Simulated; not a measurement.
# F6KCd, r2SCAN: a self-consistent calculation at fixed positions

Program: an electronic-structure code (development build), plane waves with its own PAW datasets. The cell is a known structure type with other elements put in, then strained and with its atoms displaced. It was generated, and needn't be a real material.

## Input

Lengths are in Å, energies in eV and positions fractional. Keys for the starting density, mixing and convergence are left out.

```yaml
crystal:
  lattice:
    - [5.016163, 0.007452, -0.024244]
    - [-0.560525, 4.907719, 0.000423]
    - [-0.592765, -0.629851, 4.862998]
  atoms:
    - { symbol: F, position: [0.078324, 0.814809, 0.678569] }
    - { symbol: F, position: [0.68011, 0.066435, 0.82201] }
    - { symbol: F, position: [0.821057, 0.709825, 0.021016] }
    - { symbol: F, position: [0.918436, 0.211118, 0.29485] }
    - { symbol: F, position: [0.304314, 0.969613, 0.206182] }
    - { symbol: F, position: [0.189884, 0.278988, 0.879061] }
    - { symbol: K, position: [0.522835, 0.534509, 0.489699] }
    - { symbol: Cd, position: [0.97284, 0.998575, 0.049625] }
kpoints:
  mp_grid: { grid: [4, 4, 4], shift: [0.0, 0.5, 0.5] }
magnetization:
  spin_polarized: false
scf:
  occupations: { method: fermi_dirac }
  lower_state_search: "off"
hamiltonian:
  pseudopotentials: { kind: paw }
  xc: r2scan
basis:
  ecutwfc: 500
```

## Result

- Free energy: -14654.9546 eV per cell, -1831.8693 eV per atom (its zero depends on the PAW datasets)
- Energy extrapolated to zero smearing: -14654.8535 eV per cell
- Valence electrons: 71
- k-points at the start of the run: 32
- Spin: not polarised

Electrons near each atom are the smooth valence density's integral over a sphere (radii in Å: F 0.96, K 1.40, Cd 1.40). The spheres may overlap, only waves up to 11 Å⁻¹ are summed, and the values aren't ionic charges.

| Atom | Electrons |
|---|---|
| F 1 | 6.63 |
| F 2 | 6.72 |
| F 3 | 7.18 |
| F 4 | 7.04 |
| F 5 | 6.77 |
| F 6 | 6.65 |
| K 7 | 7.78 |
| Cd 8 | 22.75 |

Long-wave Fourier components of the smooth valence density, as its integral over the cell times exp(-iG·r), in electrons:

| h k l | d, Å | Re | Im |
|---|---|---|---|
| 1 0 0 | 4.936 | 21.1 | 3.32 |
| 0 1 0 | 4.868 | 23.3 | -0.23 |
| 0 0 1 | 4.860 | 19.8 | -2.50 |
| 1 0 -1 | 3.733 | 18.0 | 7.50 |
| 1 -1 0 | 3.711 | 20.5 | 0.70 |
| 0 1 -1 | 3.685 | 22.4 | 3.38 |
| 1 1 0 | 3.263 | 14.9 | -0.01 |
| 1 0 1 | 3.244 | 17.4 | 0.63 |
| 0 1 1 | 3.237 | 16.4 | -5.50 |
| 1 1 -1 | 2.965 | 10.6 | 11.2 |
| 1 -1 -1 | 2.959 | 12.3 | 3.22 |
| 1 -1 1 | 2.940 | 13.1 | -0.27 |
| 1 1 1 | 2.510 | -18.1 | -1.39 |
| 2 0 0 | 2.468 | 6.44 | 2.63 |

This state isn't known to be the ground state.
